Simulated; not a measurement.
# LiIrF6Ni4B2O8, a composed functional: a self-consistent calculation at fixed positions

Program: an electronic-structure code (development build), plane waves with its own PAW datasets. The cell is a stack of two films. It was generated, and needn't be a real material.

## Input

Lengths are in Å, energies in eV and positions fractional. Keys for the starting density, mixing and convergence are left out.

```yaml
crystal:
  lattice:
    - [5.516134, -0.079208, 0.084372]
    - [2.657681, -4.688694, -0.006394]
    - [0.143725, 0.09255, 9.217928]
  atoms:
    - { symbol: Li, position: [0.2864, 0.636542, 0.090079] }
    - { symbol: Ir, position: [0.651732, 0.952834, 0.307262] }
    - { symbol: F, position: [0.348804, 0.230627, 0.413577] }
    - { symbol: F, position: [0.527402, 0.191884, 0.146757] }
    - { symbol: F, position: [0.452908, 0.757515, 0.261366] }
    - { symbol: F, position: [0.955678, 0.682441, 0.208447] }
    - { symbol: F, position: [0.076242, 0.076961, 0.025608] }
    - { symbol: F, position: [0.856133, 0.158829, 0.358037] }
    - { symbol: Ni, position: [0.841418, 0.10425, 0.883984] }
    - { symbol: Ni, position: [0.851021, 0.595324, 0.886386] }
    - { symbol: Ni, position: [0.691293, 0.905224, 0.634759] }
    - { symbol: Ni, position: [0.358145, 0.088224, 0.886029] }
    - { symbol: B, position: [0.03484, 0.249895, 0.575983] }
    - { symbol: B, position: [0.376096, 0.567823, 0.692521] }
    - { symbol: O, position: [0.507567, 0.741719, 0.76072] }
    - { symbol: O, position: [0.864195, 0.572305, 0.519241] }
    - { symbol: O, position: [0.35967, 0.586164, 0.520792] }
    - { symbol: O, position: [0.338939, 0.086516, 0.515089] }
    - { symbol: O, position: [0.543066, 0.244751, 0.759521] }
    - { symbol: O, position: [0.859701, 0.093657, 0.51258] }
    - { symbol: O, position: [0.057188, 0.730826, 0.753741] }
    - { symbol: O, position: [0.028306, 0.233664, 0.752154] }
kpoints:
  mp_grid: { grid: [4, 4, 2], shift: [0.0, 0.5, 0.5] }
magnetization:
  spin_polarized: false
scf:
  occupations: { method: fermi_dirac }
  lower_state_search: "off"
hamiltonian:
  pseudopotentials: { kind: paw }
  xc: { exchange: { rpbe: 0.41, slater: 0.59 }, correlation: pbe }
basis:
  ecutwfc: 420
```

## Result

- Free energy: -44565.8738 eV per cell, -2025.7215 eV per atom (its zero depends on the PAW datasets)
- Energy extrapolated to zero smearing: -44565.5554 eV per cell
- Valence electrons: 188
- k-points at the start of the run: 16
- Spin: not polarised

Electrons near each atom are the smooth valence density's integral over a sphere (radii in Å: Li 1.40, Ir 1.40, F 0.96, Ni 1.38, B 1.15, O 0.95). The spheres may overlap, only waves up to 11 Å⁻¹ are summed, and the values aren't ionic charges.

| Atom | Electrons |
|---|---|
| Li 1 | 2.78 |
| Ir 2 | 17.04 |
| F 3 | 7.20 |
| F 4 | 6.71 |
| F 5 | 6.69 |
| F 6 | 6.80 |
| F 7 | 6.69 |
| F 8 | 6.73 |
| Ni 9 | 18.28 |
| Ni 10 | 17.51 |
| Ni 11 | 18.27 |
| Ni 12 | 17.79 |
| B 13 | 3.61 |
| B 14 | 3.64 |
| O 15 | 5.67 |
| O 16 | 5.59 |
| O 17 | 5.46 |
| O 18 | 6.19 |
| O 19 | 5.69 |
| O 20 | 5.63 |
| O 21 | 5.62 |
| O 22 | 5.66 |

Long-wave Fourier components of the smooth valence density, as its integral over the cell times exp(-iG·r), in electrons:

| h k l | d, Å | Re | Im |
|---|---|---|---|
| 0 0 1 | 9.213 | 0.93 | 31.6 |
| 1 0 0 | 4.757 | -5.21 | 31.5 |
| 1 1 0 | 4.729 | -31.5 | 12.3 |
| 0 1 0 | 4.649 | 43.9 | -4.09 |
| 0 0 2 | 4.607 | -11.5 | 33.3 |
| 1 0 1 | 4.292 | 6.74 | 6.60 |
| 1 1 1 | 4.234 | 12.4 | -17.2 |
| 0 1 -1 | 4.186 | -3.01 | -9.37 |
| 1 1 -1 | 4.181 | -4.72 | -4.44 |
| 1 0 -1 | 4.165 | 20.8 | -14.4 |
| 0 1 1 | 4.117 | 3.41 | -5.44 |
| 1 0 2 | 3.372 | 5.87 | -3.79 |
| 1 1 2 | 3.326 | 18.6 | -16.9 |
| 0 1 -2 | 3.307 | -21.6 | -28.1 |

This state isn't known to be the ground state.
